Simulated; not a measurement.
# Pt4As4S4, a composed functional: a self-consistent calculation at fixed positions

Program: an electronic-structure code (development build), plane waves with its own PAW datasets. The cell is a known structure type with other elements put in, at an estimated volume. It was generated, and needn't be a real material.

## Input

Lengths are in Å, energies in eV and positions fractional. Keys for the starting density, mixing and convergence are left out.

```yaml
crystal:
  lattice:
    - [5.819742, 0.0, 0.0]
    - [0.0, 5.819742, 0.0]
    - [0.0, 0.0, 5.819742]
  atoms:
    - { symbol: Pt, position: [0.0, 0.0, 0.0] }
    - { symbol: Pt, position: [0.5, 0.0, 0.5] }
    - { symbol: Pt, position: [0.5, 0.5, 0.0] }
    - { symbol: Pt, position: [0.0, 0.5, 0.5] }
    - { symbol: As, position: [0.6118, 0.6118, 0.6118] }
    - { symbol: As, position: [0.8882, 0.3882, 0.1118] }
    - { symbol: As, position: [0.1118, 0.8882, 0.3882] }
    - { symbol: As, position: [0.3882, 0.1118, 0.8882] }
    - { symbol: S, position: [0.3882, 0.3882, 0.3882] }
    - { symbol: S, position: [0.1118, 0.6118, 0.8882] }
    - { symbol: S, position: [0.8882, 0.1118, 0.6118] }
    - { symbol: S, position: [0.6118, 0.8882, 0.1118] }
kpoints:
  mp_grid: { grid: [3, 3, 3], shift: [0.5, 0.5, 0.5] }
magnetization:
  spin_polarized: false
scf:
  occupations: { method: fermi_dirac }
  lower_state_search: "off"
hamiltonian:
  pseudopotentials: { kind: paw }
  xc: { exchange: { slater: 0.45, rpbe: 0.55 }, correlation: lyp }
basis:
  ecutwfc: 420
```

## Result

- Free energy: -72157.6568 eV per cell, -6013.1381 eV per atom (its zero depends on the PAW datasets)
- Energy extrapolated to zero smearing: -72157.5359 eV per cell
- Valence electrons: 156
- k-points at the start of the run: 4
- Spin: not polarised

Electrons near each atom are the smooth valence density's integral over a sphere (radii in Å: Pt 1.40, As 1.40, S 1.32). The spheres may overlap, only waves up to 11 Å⁻¹ are summed, and the values aren't ionic charges.

| Atom | Electrons |
|---|---|
| Pt 1 | 17.32 |
| Pt 2 | 17.32 |
| Pt 3 | 17.32 |
| Pt 4 | 17.32 |
| As 5 | 14.43 |
| As 6 | 14.43 |
| As 7 | 14.43 |
| As 8 | 14.43 |
| S 9 | 5.58 |
| S 10 | 5.58 |
| S 11 | 5.58 |
| S 12 | 5.58 |

Long-wave Fourier components of the smooth valence density, as its integral over the cell times exp(-iG·r), in electrons:

| h k l | d, Å | Re | Im |
|---|---|---|---|
| 0 1 1 | 4.115 | 0.00 | -15.9 |
| 0 1 -1 | 4.115 | 0.00 | -15.9 |
| 1 0 1 | 4.115 | 0.00 | -15.9 |
| 1 0 -1 | 4.115 | 0.00 | 15.9 |
| 1 1 0 | 4.115 | 0.00 | -15.9 |
| 1 -1 0 | 4.115 | 0.00 | -15.9 |
| 1 1 1 | 3.360 | 23.2 | -8.28 |
| 1 1 -1 | 3.360 | 23.2 | 8.28 |
| 1 -1 1 | 3.360 | 23.2 | 8.28 |
| 1 -1 -1 | 3.360 | 23.2 | -8.28 |
| 0 0 2 | 2.910 | 50.2 | 0.00 |
| 0 2 0 | 2.910 | 50.2 | 0.00 |
| 2 0 0 | 2.910 | 50.2 | 0.00 |
| 0 1 2 | 2.603 | 0.00 | 21.2 |

This state isn't known to be the ground state.
